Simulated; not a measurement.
# Ir4B4Y2, a composed functional: a self-consistent calculation at fixed positions

Program: an electronic-structure code (development build), plane waves with its own PAW datasets. The cell is a slab in vacuum. It was generated, and needn't be a real material.

## Input

Lengths are in Å, energies in eV and positions fractional. Keys for the starting density, mixing and convergence are left out.

```yaml
crystal:
  lattice:
    - [5.485659, 0.0, 0.0]
    - [-2.438749, 4.931745, 0.0]
    - [0.0, 0.0, 21.32157483]
  atoms:
    - { symbol: Ir, position: [0.252703, 0.060273, 0.60134277], spin: 1.0 }
    - { symbol: Ir, position: [0.849328, 0.569643, 0.47273428], spin: 1.0 }
    - { symbol: Ir, position: [0.77703, 0.002904, 0.59355716], spin: 1.0 }
    - { symbol: Ir, position: [0.827855, 0.084735, 0.4730466], spin: 1.0 }
    - { symbol: B, position: [0.642655, 0.757504, 0.39865723] }
    - { symbol: B, position: [0.959719, 0.378088, 0.41069824] }
    - { symbol: B, position: [0.955692, 0.826415, 0.54295149] }
    - { symbol: B, position: [0.636092, 0.270613, 0.53857167] }
    - { symbol: "Y", position: [0.329948, 0.102424, 0.40990385] }
    - { symbol: "Y", position: [0.303117, 0.567466, 0.53227017] }
kpoints:
  mp_grid: { grid: [4, 4, 1], shift: [0.0, 0.5, 0.0] }
magnetization:
  spin_polarized: true
scf:
  occupations: { method: fermi_dirac, width: 0.021 }
hamiltonian:
  pseudopotentials: { kind: paw }
  xc:
    exchange: { pbe: { weight: 1.0, kappa: 0.629, mu: 0.1813 } }
    correlation: pbe
efield:
  axis: 3
  dipole_correction: true
basis:
  ecutwfc: 420
```

## Result

- Free energy: -55741.2366 eV per cell, -5574.1237 eV per atom (its zero depends on the PAW datasets)
- Energy extrapolated to zero smearing: -55741.2325 eV per cell
- Valence electrons: 102
- k-points at the start of the run: 8
- Spin: collinear, with every site's spin moment under 0.01 μB

Electrons near each atom are the smooth valence density's integral over a sphere (radii in Å: Ir 1.40, B 1.15, Y 1.40). The spheres may overlap, only waves up to 11 Å⁻¹ are summed, and the values aren't ionic charges.

| Atom | Electrons |
|---|---|
| Ir 1 | 16.02 |
| Ir 2 | 16.59 |
| Ir 3 | 16.16 |
| Ir 4 | 16.37 |
| B 5 | 2.28 |
| B 6 | 3.02 |
| B 7 | 3.48 |
| B 8 | 2.82 |
| Y 9 | 8.69 |
| Y 10 | 8.85 |

Long-wave Fourier components of the smooth valence density, as its integral over the cell times exp(-iG·r), in electrons:

| h k l | d, Å | Re | Im |
|---|---|---|---|
| 0 0 1 | 21.322 | -90.9 | 8.21 |
| 0 0 2 | 10.661 | 62.3 | -12.0 |
| 0 0 3 | 7.107 | -27.9 | 9.19 |
| 0 0 4 | 5.330 | -0.12 | -0.68 |
| 0 1 0 | 4.932 | 24.0 | -7.28 |
| 1 0 0 | 4.917 | 11.7 | 13.4 |
| 0 1 1 | 4.805 | -18.1 | 17.4 |
| 0 1 -1 | 4.805 | -18.9 | -5.76 |
| 1 0 1 | 4.792 | -8.31 | -13.9 |
| 1 0 -1 | 4.792 | -14.9 | -14.1 |
| 1 -1 0 | 4.667 | 3.84 | 0.52 |
| 1 -1 1 | 4.559 | -5.37 | 2.56 |
| 1 -1 -1 | 4.559 | 0.54 | -5.16 |
| 0 1 2 | 4.476 | 4.48 | -19.9 |

This state isn't known to be the ground state.
